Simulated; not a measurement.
# SiSb, ωPBEh: a self-consistent calculation at fixed positions

Program: an electronic-structure code (development build), plane waves with its own PAW datasets. The cell is a known structure type with other elements put in, at an estimated volume. It was generated, and needn't be a real material.

## Input

Lengths are in Å, energies in eV and positions fractional. Keys for the starting density, mixing and convergence are left out.

```yaml
crystal:
  lattice:
    - [0.0, 2.989138, 2.989138]
    - [2.989138, 0.0, 2.989138]
    - [2.989138, 2.989138, 0.0]
  atoms:
    - { symbol: Si, position: [0.0, 0.0, 0.0] }
    - { symbol: Sb, position: [0.25, 0.25, 0.25] }
kpoints:
  mp_grid: { grid: [3, 3, 3], shift: [0, 0, 0] }
magnetization:
  spin_polarized: false
scf:
  occupations: { method: cold, width: 0.0527 }
hamiltonian:
  pseudopotentials: { kind: paw }
  xc: wpbeh
basis:
  ecutwfc: 420
```

## Result

The hybrid ran on the mesh above. Its free energy and density were then corrected to a 5×5×5 mesh, by adding the change that a PBE run showed between the two meshes.

- Free energy: -7121.2641 eV per cell, -3560.6320 eV per atom (its zero depends on the PAW datasets)
- Valence electrons: 19
- k-points at the start of the run: 4
- Spin: not polarised

Electrons near each atom are the smooth valence density's integral over a sphere (radii in Å: Si 1.40, Sb 1.40). The spheres may overlap, only waves up to 11 Å⁻¹ are summed, and the values aren't ionic charges.

| Atom | Electrons |
|---|---|
| Si 1 | 3.32 |
| Sb 2 | 13.23 |

Long-wave Fourier components of the smooth valence density, as its integral over the cell times exp(-iG·r), in electrons:

| h k l | d, Å | Re | Im |
|---|---|---|---|
| 0 0 1 | 3.452 | 1.47 | -9.84 |
| 0 1 0 | 3.452 | 1.47 | -9.84 |
| 1 0 0 | 3.452 | 1.47 | -9.84 |
| 1 1 1 | 3.452 | 1.47 | 9.84 |
| 0 1 1 | 2.989 | -7.81 | 0.00 |
| 1 0 1 | 2.989 | -7.81 | 0.00 |
| 1 1 0 | 2.989 | -7.81 | 0.00 |
| 1 2 1 | 2.114 | 6.38 | 0.00 |
| 2 1 1 | 2.114 | 6.38 | 0.00 |
| 0 1 -1 | 2.114 | 6.38 | 0.00 |
| 1 0 -1 | 2.114 | 6.38 | 0.00 |
| 1 1 2 | 2.114 | 6.38 | 0.00 |
| 1 -1 0 | 2.114 | 6.38 | 0.00 |
| 1 1 -1 | 1.802 | -0.16 | -5.07 |

This state isn't known to be the ground state.
